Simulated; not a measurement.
# Sb4V2O10, PBE: a self-consistent calculation at fixed positions

Program: an electronic-structure code (development build), plane waves with its own PAW datasets. The cell is disordered. It was generated, and needn't be a real material.

## Input

Lengths are in Å, energies in eV and positions fractional. Keys for the starting density, mixing and convergence are left out.

```yaml
crystal:
  lattice:
    - [6.949085, 0.69398, -0.251641]
    - [-0.297767, 6.445345, -1.523431]
    - [0.773079, 1.192883, 5.70852]
  atoms:
    - { symbol: Sb, position: [0.483378, 0.522578, 0.397009] }
    - { symbol: Sb, position: [0.541549, 0.627727, 0.893648] }
    - { symbol: Sb, position: [0.300327, 0.25712, 0.823496] }
    - { symbol: Sb, position: [0.926896, 0.023693, 0.925582] }
    - { symbol: V, position: [0.095373, 0.622011, 0.151245] }
    - { symbol: V, position: [0.576371, 0.040785, 0.39562] }
    - { symbol: O, position: [0.061481, 0.843702, 0.540069] }
    - { symbol: O, position: [0.078616, 0.146517, 0.535257] }
    - { symbol: O, position: [0.901439, 0.235753, 0.305477] }
    - { symbol: O, position: [0.801527, 0.401982, 0.056249] }
    - { symbol: O, position: [0.896701, 0.666179, 0.748265] }
    - { symbol: O, position: [0.890979, 0.358521, 0.714094] }
    - { symbol: O, position: [0.318428, 0.87752, 0.702877] }
    - { symbol: O, position: [0.559437, 0.009463, 0.942615] }
    - { symbol: O, position: [0.174689, 0.018212, 0.218625] }
    - { symbol: O, position: [0.188455, 0.608632, 0.695421] }
kpoints:
  mp_grid: { grid: [3, 3, 3], shift: [0.5, 0.5, 0.5] }
magnetization:
  spin_polarized: false
scf:
  occupations: { method: fermi_dirac }
  lower_state_search: "off"
hamiltonian:
  pseudopotentials: { kind: paw }
  xc: pbe
basis:
  ecutwfc: 420
```

## Result

- Free energy: -37398.7263 eV per cell, -2337.4204 eV per atom (its zero depends on the PAW datasets)
- Energy extrapolated to zero smearing: -37398.3403 eV per cell
- Valence electrons: 146
- k-points at the start of the run: 14
- Spin: not polarised

Electrons near each atom are the smooth valence density's integral over a sphere (radii in Å: Sb 1.40, V 1.40, O 0.95). The spheres may overlap, only waves up to 11 Å⁻¹ are summed, and the values aren't ionic charges.

| Atom | Electrons |
|---|---|
| Sb 1 | 12.85 |
| Sb 2 | 12.76 |
| Sb 3 | 12.78 |
| Sb 4 | 12.64 |
| V 5 | 11.34 |
| V 6 | 11.32 |
| O 7 | 5.24 |
| O 8 | 5.26 |
| O 9 | 5.26 |
| O 10 | 5.32 |
| O 11 | 5.29 |
| O 12 | 5.24 |
| O 13 | 5.33 |
| O 14 | 5.38 |
| O 15 | 5.28 |
| O 16 | 5.33 |

Long-wave Fourier components of the smooth valence density, as its integral over the cell times exp(-iG·r), in electrons:

| h k l | d, Å | Re | Im |
|---|---|---|---|
| 1 0 0 | 6.927 | 3.69 | -8.46 |
| 0 1 0 | 6.613 | 0.12 | -0.41 |
| 0 0 1 | 5.839 | 8.36 | 14.7 |
| 1 1 0 | 4.944 | 13.5 | -3.12 |
| 1 0 1 | 4.749 | 12.3 | 8.50 |
| 1 -1 0 | 4.636 | 3.92 | 4.80 |
| 0 1 -1 | 4.464 | 0.30 | 2.32 |
| 0 1 1 | 4.294 | -5.30 | 1.29 |
| 1 0 -1 | 4.225 | -0.33 | 5.23 |
| 1 1 1 | 3.880 | 0.24 | -10.1 |
| 1 -1 1 | 3.835 | 5.19 | 15.8 |
| 1 1 -1 | 3.675 | -9.47 | 7.68 |
| 2 0 0 | 3.463 | 24.6 | -2.44 |
| 1 -1 -1 | 3.456 | 3.56 | -10.2 |

This state isn't known to be the ground state.
